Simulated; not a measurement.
# Sb3CuHf2Os, PBE +U: a self-consistent calculation at fixed positions

Program: an electronic-structure code (development build), plane waves with its own PAW datasets. The cell is a crystal's, with a point defect. It was generated, and needn't be a real material.

## Input

Lengths are in Å, energies in eV and positions fractional. Keys for the starting density, mixing and convergence are left out.

```yaml
crystal:
  lattice:
    - [3.874706, 0.05718, -0.046072]
    - [0.05718, 4.128708, 0.018386]
    - [-0.100972, 0.040296, 9.142188]
  atoms:
    - { symbol: Sb, position: [0.521509, 0.466037, 0.99643] }
    - { symbol: Cu, position: [0.002298, 0.013772, 0.988592] }
    - { symbol: Hf, position: [0.9861, 0.489798, 0.728544] }
    - { symbol: Hf, position: [0.511794, 0.968577, 0.26929] }
    - { symbol: Sb, position: [0.002605, 0.496787, 0.38205] }
    - { symbol: Sb, position: [0.497479, 0.002691, 0.608354] }
    - { symbol: Os, position: [0.93118, 0.577983, 0.148786] }
kpoints:
  mp_grid: { grid: [5, 4, 2], shift: [0.0, 0.0, 0.0] }
magnetization:
  spin_polarized: false
scf:
  occupations: { method: fermi_dirac, width: 0.0204 }
  lower_state_search: "off"
hamiltonian:
  pseudopotentials: { kind: paw }
  xc: pbe
  hubbard:
    projectors: all-electron-ortho-atomic
    sites: [{ species: Hf, l: d, u_eff: 7.16 }]
basis:
  ecutwfc: 420
```

## Result

- Free energy: -68887.2289 eV per cell, -9841.0327 eV per atom (its zero depends on the PAW datasets)
- Energy extrapolated to zero smearing: -68887.2258 eV per cell
- Valence electrons: 132
- k-points at the start of the run: 22
- Spin: not polarised

Electrons near each atom are the smooth valence density's integral over a sphere (radii in Å: Sb 1.40, Cu 1.40, Hf 1.40, Os 1.40). The spheres may overlap, only waves up to 11 Å⁻¹ are summed, and the values aren't ionic charges.

| Atom | Electrons |
|---|---|
| Sb 1 | 13.81 |
| Cu 2 | 18.79 |
| Hf 3 | 23.62 |
| Hf 4 | 23.91 |
| Sb 5 | 13.80 |
| Sb 6 | 13.25 |
| Os 7 | 16.01 |

Eigenvalues of the Hubbard occupation matrices (for one spin):

- Hf 3 5d: 0.16 0.19 0.21 0.29 0.47
- Hf 4 5d: 0.16 0.17 0.20 0.34 0.51

Long-wave Fourier components of the smooth valence density, as its integral over the cell times exp(-iG·r), in electrons:

| h k l | d, Å | Re | Im |
|---|---|---|---|
| 0 0 1 | 9.140 | 13.7 | -11.1 |
| 0 0 2 | 4.570 | -13.1 | -9.43 |
| 0 1 0 | 4.127 | -5.18 | 4.18 |
| 1 0 0 | 3.873 | 15.7 | 8.90 |
| 0 1 1 | 3.775 | 9.13 | -16.3 |
| 0 1 -1 | 3.748 | -9.83 | 15.4 |
| 1 0 -1 | 3.596 | 8.06 | -13.8 |
| 1 0 1 | 3.537 | 14.9 | 21.1 |
| 0 1 2 | 3.077 | 12.8 | -6.38 |
| 0 1 -2 | 3.049 | 5.86 | -7.32 |
| 0 0 3 | 3.047 | 37.0 | 1.88 |
| 1 0 -2 | 2.989 | -1.54 | -5.44 |
| 1 0 2 | 2.921 | 6.25 | -0.41 |
| 1 1 0 | 2.866 | -36.3 | -4.93 |

This state isn't known to be the ground state.
